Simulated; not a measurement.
# Sn4Pt4, r2SCAN with spin-orbit coupling: a self-consistent calculation at fixed positions

Program: an electronic-structure code (development build), plane waves with its own PAW datasets. The cell is a known structure type with other elements put in, at an estimated volume. It was generated, and needn't be a real material.

## Input

Lengths are in Å, energies in eV and positions fractional. Keys for the starting density, mixing and convergence are left out.

```yaml
crystal:
  lattice:
    - [6.34573, 0.0, 0.0]
    - [0.0, 3.881857, 0.0]
    - [0.0, 0.0, 6.154654]
  atoms:
    - { symbol: Sn, position: [0.59, 0.25, 0.182] }
    - { symbol: Sn, position: [0.91, 0.25, 0.682] }
    - { symbol: Sn, position: [0.09, 0.75, 0.318] }
    - { symbol: Sn, position: [0.41, 0.75, 0.818] }
    - { symbol: Pt, position: [0.182, 0.25, 0.007] }
    - { symbol: Pt, position: [0.318, 0.25, 0.507] }
    - { symbol: Pt, position: [0.682, 0.75, 0.493] }
    - { symbol: Pt, position: [0.818, 0.75, 0.993] }
kpoints:
  mp_grid: { grid: [3, 5, 3], shift: [0.0, 0.0, 0.5] }
magnetization:
  noncollinear: true
  spin_orbit: true
scf:
  occupations: { method: fermi_dirac }
hamiltonian:
  pseudopotentials: { kind: paw_fr }
  xc: r2scan
basis:
  ecutwfc: 500
```

## Result

- Free energy: -74165.2378 eV per cell, -9270.6547 eV per atom (its zero depends on the PAW datasets)
- Energy extrapolated to zero smearing: -74165.1930 eV per cell
- Valence electrons: 128
- k-points at the start of the run: 12
- Spin: spinor wavefunctions, with every site's spin moment under 0.01 μB

Electrons near each atom are the smooth valence density's integral over a sphere (radii in Å: Sn 1.40, Pt 1.40). The spheres may overlap, only waves up to 11 Å⁻¹ are summed, and the values aren't ionic charges.

| Atom | Electrons |
|---|---|
| Sn 1 | 12.41 |
| Sn 2 | 12.41 |
| Sn 3 | 12.41 |
| Sn 4 | 12.41 |
| Pt 5 | 17.13 |
| Pt 6 | 17.13 |
| Pt 7 | 17.13 |
| Pt 8 | 17.13 |

Long-wave Fourier components of the smooth valence density, as the integral over the cell of the density times exp(-iG·r), in electrons:

| h k l | d, Å | Re | Im |
|---|---|---|---|
| 1 0 1 | 4.418 | 8.65 | 0.00 |
| 1 0 -1 | 4.418 | 8.65 | 0.00 |
| 1 1 0 | 3.311 | -24.3 | 0.00 |
| 1 -1 0 | 3.311 | 24.3 | 0.00 |
| 2 0 0 | 3.173 | -15.7 | 0.00 |
| 0 0 2 | 3.077 | 22.6 | 0.00 |
| 1 1 1 | 2.916 | 23.6 | 0.00 |
| 1 1 -1 | 2.916 | -23.6 | 0.00 |
| 1 -1 1 | 2.916 | -23.6 | 0.00 |
| 1 -1 -1 | 2.916 | 23.6 | 0.00 |
| 2 0 1 | 2.820 | -26.7 | 0.00 |
| 2 0 -1 | 2.820 | 26.7 | 0.00 |
| 1 0 2 | 2.769 | 9.11 | 0.00 |
| 1 0 -2 | 2.769 | -9.11 | 0.00 |

This state isn't known to be the ground state.
